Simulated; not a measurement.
# MgZr7O16, PBEsol: a self-consistent calculation at fixed positions

Program: an electronic-structure code (development build), plane waves with its own PAW datasets. The cell is a crystal's, with a point defect. It was generated, and needn't be a real material.

## Input

Lengths are in Å, energies in eV and positions fractional. Keys for the starting density, mixing and convergence are left out.

```yaml
crystal:
  lattice:
    - [0.0, 5.06661391, 5.06661391]
    - [5.06661391, 0.0, 5.06661391]
    - [5.06661391, 5.06661391, 0.0]
  atoms:
    - { symbol: Mg, position: [0.0, 0.0, 0.0] }
    - { symbol: Zr, position: [0.0, 0.0, 0.5] }
    - { symbol: Zr, position: [0.0, 0.5, 0.0] }
    - { symbol: Zr, position: [0.0, 0.5, 0.5] }
    - { symbol: Zr, position: [0.5, 0.0, 0.0] }
    - { symbol: Zr, position: [0.5, 0.0, 0.5] }
    - { symbol: Zr, position: [0.5, 0.5, 0.0] }
    - { symbol: Zr, position: [0.5, 0.5, 0.5] }
    - { symbol: O, position: [0.125, 0.125, 0.125], spin: -0.4 }
    - { symbol: O, position: [0.125, 0.125, 0.625], spin: -0.4 }
    - { symbol: O, position: [0.125, 0.625, 0.125], spin: -0.4 }
    - { symbol: O, position: [0.125, 0.625, 0.625] }
    - { symbol: O, position: [0.625, 0.125, 0.125], spin: 0.4 }
    - { symbol: O, position: [0.625, 0.125, 0.625] }
    - { symbol: O, position: [0.625, 0.625, 0.125] }
    - { symbol: O, position: [0.625, 0.625, 0.625] }
    - { symbol: O, position: [0.375, 0.375, 0.375] }
    - { symbol: O, position: [0.375, 0.375, 0.875] }
    - { symbol: O, position: [0.375, 0.875, 0.375] }
    - { symbol: O, position: [0.375, 0.875, 0.875], spin: -0.4 }
    - { symbol: O, position: [0.875, 0.375, 0.375] }
    - { symbol: O, position: [0.875, 0.375, 0.875], spin: 0.4 }
    - { symbol: O, position: [0.875, 0.875, 0.375], spin: -0.4 }
    - { symbol: O, position: [0.875, 0.875, 0.875], spin: -0.4 }
kpoints:
  mp_grid: { grid: [3, 3, 3], shift: [0.0, 0.0, 0.0] }
magnetization:
  spin_polarized: true
scf:
  occupations: { method: fermi_dirac, width: 0.0301 }
  lower_state_search: "off"
hamiltonian:
  pseudopotentials: { kind: paw }
  xc: pbesol
basis:
  ecutwfc: 420
```

## Result

- Free energy: -39821.0143 eV per cell, -1659.2089 eV per atom (its zero depends on the PAW datasets)
- Valence electrons: 190
- Spin: collinear
- Total spin moment of the cell: about -0.8 μB

Electrons near each atom are the smooth valence density's integral over a sphere (radii in Å: Mg 1.40, Zr 1.40, O 0.95). The spheres may overlap, only waves up to 11 Å⁻¹ are summed, and the values aren't ionic charges. The spin moments are the program's own, from other spheres that don't overlap.

| Atom | Electrons | Spin moment, μB |
|---|---|---|
| Mg 1 | 9.38 | 0.00 |
| Zr 2 | 10.24 | 0.00 |
| Zr 3 | 10.24 | 0.00 |
| Zr 4 | 10.24 | 0.00 |
| Zr 5 | 10.24 | 0.00 |
| Zr 6 | 10.24 | 0.00 |
| Zr 7 | 10.24 | 0.00 |
| Zr 8 | 10.26 | 0.00 |
| O 9 | 5.71 | -0.08 |
| O 10 | 5.71 | -0.08 |
| O 11 | 5.71 | -0.08 |
| O 12 | 5.77 | -0.02 |
| O 13 | 5.71 | -0.08 |
| O 14 | 5.77 | -0.02 |
| O 15 | 5.77 | -0.02 |
| O 16 | 5.77 | -0.02 |
| O 17 | 5.77 | -0.02 |
| O 18 | 5.77 | -0.02 |
| O 19 | 5.77 | -0.02 |
| O 20 | 5.71 | -0.08 |
| O 21 | 5.77 | -0.02 |
| O 22 | 5.71 | -0.08 |
| O 23 | 5.71 | -0.08 |
| O 24 | 5.71 | -0.08 |

Long-wave Fourier components of the smooth valence density, as its integral over the cell times exp(-iG·r), in electrons:

| h k l | d, Å | Re | Im |
|---|---|---|---|
| 0 0 1 | 5.850 | -0.62 | 0.00 |
| 0 1 0 | 5.850 | -0.62 | 0.00 |
| 1 0 0 | 5.850 | -0.62 | 0.00 |
| 1 1 1 | 5.850 | -0.62 | 0.00 |
| 0 1 1 | 5.067 | -0.35 | 0.00 |
| 1 0 1 | 5.067 | -0.35 | 0.00 |
| 1 1 0 | 5.067 | -0.35 | 0.00 |
| 0 1 -1 | 3.583 | 0.66 | 0.00 |
| 1 0 -1 | 3.583 | 0.66 | 0.00 |
| 1 1 2 | 3.583 | 0.66 | 0.00 |
| 1 -1 0 | 3.583 | 0.66 | 0.00 |
| 1 2 1 | 3.583 | 0.66 | 0.00 |
| 2 1 1 | 3.583 | 0.66 | 0.00 |
| 0 1 2 | 3.055 | 1.18 | 0.00 |

This state isn't known to be the ground state.
